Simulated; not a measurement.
# NaYS2, r2SCAN: a self-consistent calculation at fixed positions

Program: an electronic-structure code (development build), plane waves with its own PAW datasets. The cell is a known structure type with other elements put in, at an estimated volume. It was generated, and needn't be a real material.

## Input

Lengths are in Å, energies in eV and positions fractional. Keys for the starting density, mixing and convergence are left out.

```yaml
crystal:
  lattice:
    - [3.942192, 0.0, 0.0]
    - [-1.971096, 3.414043, 0.0]
    - [-1.971096, 1.138011, 6.521696]
  atoms:
    - { symbol: Na, position: [0.0, 0.0, 0.0] }
    - { symbol: "Y", position: [0.5, 0.5, 0.5] }
    - { symbol: S, position: [0.24472, 0.75528, 0.73416] }
    - { symbol: S, position: [0.75528, 0.24472, 0.26584] }
kpoints:
  mp_grid: { grid: [5, 5, 3], shift: [0.5, 0.5, 0.0] }
magnetization:
  spin_polarized: false
scf:
  occupations: { method: fermi_dirac }
  lower_state_search: "off"
hamiltonian:
  pseudopotentials: { kind: paw }
  xc: r2scan
basis:
  ecutwfc: 500
```

## Result

- Free energy: -7168.5626 eV per cell, -1792.1407 eV per atom (its zero depends on the PAW datasets)
- Energy extrapolated to zero smearing: -7168.5626 eV per cell
- Valence electrons: 32
- k-points at the start of the run: 24
- Spin: not polarised

Electrons near each atom are the smooth valence density's integral over a sphere (radii in Å: Na 1.40, Y 1.40, S 1.32). The spheres may overlap, only waves up to 11 Å⁻¹ are summed, and the values aren't ionic charges.

| Atom | Electrons |
|---|---|
| Na 1 | 8.29 |
| Y 2 | 8.82 |
| S 3 | 5.45 |
| S 4 | 5.45 |

Long-wave Fourier components of the smooth valence density, as its integral over the cell times exp(-iG·r), in electrons:

| h k l | d, Å | Re | Im |
|---|---|---|---|
| 0 0 1 | 6.522 | -1.78 | 0.00 |
| 0 1 0 | 3.363 | 1.33 | 0.00 |
| 1 -1 -1 | 3.363 | 1.33 | 0.00 |
| 1 0 0 | 3.363 | 1.33 | 0.00 |
| 0 0 2 | 3.261 | 6.55 | 0.00 |
| 0 1 1 | 3.223 | 6.39 | 0.00 |
| 1 -1 0 | 3.223 | 6.40 | 0.00 |
| 1 0 -1 | 3.223 | 6.39 | 0.00 |
| 0 1 -1 | 2.800 | 16.0 | 0.00 |
| 1 0 1 | 2.800 | 16.0 | 0.00 |
| 1 -1 -2 | 2.800 | 16.0 | 0.00 |
| 0 1 2 | 2.572 | 2.61 | 0.00 |
| 1 0 -2 | 2.572 | 2.61 | 0.00 |
| 1 -1 1 | 2.572 | 2.61 | 0.00 |

This state isn't known to be the ground state.
